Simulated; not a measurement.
# Ge3LaCo, PBE: a self-consistent calculation at fixed positions

Program: an electronic-structure code (development build), plane waves with its own PAW datasets. The cell is strained, with displaced atoms. It was generated, and needn't be a real material.

## Input

Lengths are in Å, energies in eV and positions fractional. Keys for the starting density, mixing and convergence are left out.

```yaml
crystal:
  lattice:
    - [-0.025625, 4.371256, 0.001076]
    - [4.389659, -0.025625, 0.018859]
    - [2.160626, 2.171595, -4.919975]
  atoms:
    - { symbol: Ge, position: [0.671392, 0.724259, 0.518622] }
    - { symbol: La, position: [0.363468, 0.322893, 0.338198] }
    - { symbol: Ge, position: [0.643658, 0.094241, 0.815738] }
    - { symbol: Ge, position: [0.066676, 0.620411, 0.819748] }
    - { symbol: Co, position: [0.007319, 0.922304, 0.084556] }
kpoints:
  mp_grid: { grid: [5, 5, 4], shift: [0.5, 0.0, 0.5] }
magnetization:
  spin_polarized: false
scf:
  occupations: { method: gaussian, width: 0.0509 }
  lower_state_search: "off"
hamiltonian:
  pseudopotentials: { kind: paw }
  xc: pbe
basis:
  ecutwfc: 420
```

## Result

- Free energy: -24262.9833 eV per cell, -4852.5967 eV per atom (its zero depends on the PAW datasets)
- Energy extrapolated to zero smearing: -24262.9814 eV per cell
- Valence electrons: 70
- k-points at the start of the run: 50
- Spin: not polarised

Electrons near each atom are the smooth valence density's integral over a sphere (radii in Å: Ge 1.40, La 1.40, Co 1.39). The spheres may overlap, only waves up to 11 Å⁻¹ are summed, and the values aren't ionic charges.

| Atom | Electrons |
|---|---|
| Ge 1 | 13.28 |
| La 2 | 8.28 |
| Ge 3 | 12.99 |
| Ge 4 | 13.06 |
| Co 5 | 16.87 |

Long-wave Fourier components of the smooth valence density, as the integral over the cell of the density times exp(-iG·r), in electrons:

| h k l | d, Å | Re | Im |
|---|---|---|---|
| 0 0 1 | 4.930 | 7.21 | 9.24 |
| 0 1 0 | 4.023 | 9.35 | 13.8 |
| 0 1 1 | 3.997 | 10.7 | -4.77 |
| 1 0 0 | 3.997 | 8.39 | 8.83 |
| 1 0 1 | 3.995 | 12.0 | -8.00 |
| 1 -1 0 | 3.115 | 5.75 | -4.69 |
| 1 1 1 | 3.079 | 6.18 | 6.95 |
| 0 1 -1 | 2.642 | 12.8 | 1.42 |
| 1 -1 1 | 2.640 | -12.2 | -29.9 |
| 1 0 -1 | 2.628 | 22.8 | -3.37 |
| 1 -1 -1 | 2.627 | -4.40 | 14.2 |
| 1 0 2 | 2.626 | 2.07 | -2.86 |
| 0 1 2 | 2.620 | 11.6 | 2.45 |
| 1 1 0 | 2.619 | -1.79 | 19.5 |

This state isn't known to be the ground state. Spin polarisation was switched off, and a magnetic state may lie much lower.
